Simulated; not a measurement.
# Se6NaMnCs2, r2SCAN +U: a self-consistent calculation at fixed positions

Program: an electronic-structure code (development build), plane waves with its own PAW datasets. The cell is a known structure type with other elements put in, then strained and with its atoms displaced. It was generated, and needn't be a real material.

## Input

Lengths are in Å, energies in eV and positions fractional. Keys for the starting density, mixing and convergence are left out.

```yaml
crystal:
  lattice:
    - [0.007395, 4.951732, 4.941771]
    - [4.971247, -0.018834, 4.968]
    - [4.933741, 4.940455, 0.018672]
  atoms:
    - { symbol: Se, position: [0.781447, 0.2166, 0.214825] }
    - { symbol: Se, position: [0.213558, 0.784721, 0.216777] }
    - { symbol: Se, position: [0.215678, 0.786271, 0.779997] }
    - { symbol: Se, position: [0.785717, 0.212111, 0.784316] }
    - { symbol: Se, position: [0.21447, 0.213047, 0.78126] }
    - { symbol: Se, position: [0.785285, 0.787809, 0.211309] }
    - { symbol: Na, position: [0.497286, 0.49873, 0.50436] }
    - { symbol: Mn, position: [0.00078, 0.000365, 0.004665] }
    - { symbol: Cs, position: [0.248725, 0.251071, 0.251214] }
    - { symbol: Cs, position: [0.752011, 0.739534, 0.748568] }
kpoints:
  mp_grid: { grid: [3, 3, 3], shift: [0.5, 0.5, 0.5] }
magnetization:
  spin_polarized: false
scf:
  occupations: { method: fermi_dirac }
  lower_state_search: "off"
hamiltonian:
  pseudopotentials: { kind: paw }
  xc: r2scan
  hubbard:
    projectors: all-electron-ortho-atomic
    sites: [{ species: Mn, l: d, u_eff: 5.99 }]
basis:
  ecutwfc: 500
```

## Result

- Free energy: -49627.8608 eV per cell, -4962.7861 eV per atom (its zero depends on the PAW datasets)
- Energy extrapolated to zero smearing: -49627.6869 eV per cell
- Valence electrons: 138
- k-points at the start of the run: 14
- Spin: not polarised

Electrons near each atom are the smooth valence density's integral over a sphere (radii in Å: Se 1.40, Na 1.40, Mn 1.40, Cs 1.40). The spheres may overlap, only waves up to 11 Å⁻¹ are summed, and the values aren't ionic charges.

| Atom | Electrons |
|---|---|
| Se 1 | 15.20 |
| Se 2 | 15.20 |
| Se 3 | 15.13 |
| Se 4 | 15.13 |
| Se 5 | 15.20 |
| Se 6 | 15.18 |
| Na 7 | 8.38 |
| Mn 8 | 16.61 |
| Cs 9 | 6.71 |
| Cs 10 | 6.71 |

Eigenvalues of the Hubbard occupation matrices (for one spin):

- Mn 8 3d: 0.16 0.45 0.50 0.96 0.96

Long-wave Fourier components of the smooth valence density, as its integral over the cell times exp(-iG·r), in electrons:

| h k l | d, Å | Re | Im |
|---|---|---|---|
| 0 1 0 | 5.747 | 24.1 | -0.12 |
| 1 1 1 | 5.718 | 24.5 | -0.18 |
| 1 0 0 | 5.707 | 23.9 | -0.15 |
| 0 0 1 | 5.690 | 23.1 | 0.03 |
| 1 0 1 | 4.955 | 39.0 | 0.88 |
| 0 1 1 | 4.949 | 38.8 | -0.34 |
| 1 1 0 | 4.945 | 39.3 | 0.17 |
| 1 2 1 | 3.514 | 7.22 | -0.07 |
| 1 -1 0 | 3.512 | 6.88 | -0.36 |
| 0 1 -1 | 3.503 | 6.98 | 0.45 |
| 2 1 1 | 3.498 | 7.13 | -0.28 |
| 1 1 2 | 3.491 | 6.51 | -0.51 |
| 1 0 -1 | 3.482 | 6.55 | 1.35 |
| 0 2 1 | 2.997 | 1.96 | -0.05 |

A later search on this cell and these settings reached a state 1.8 meV per atom lower, so the state above isn't the ground state.
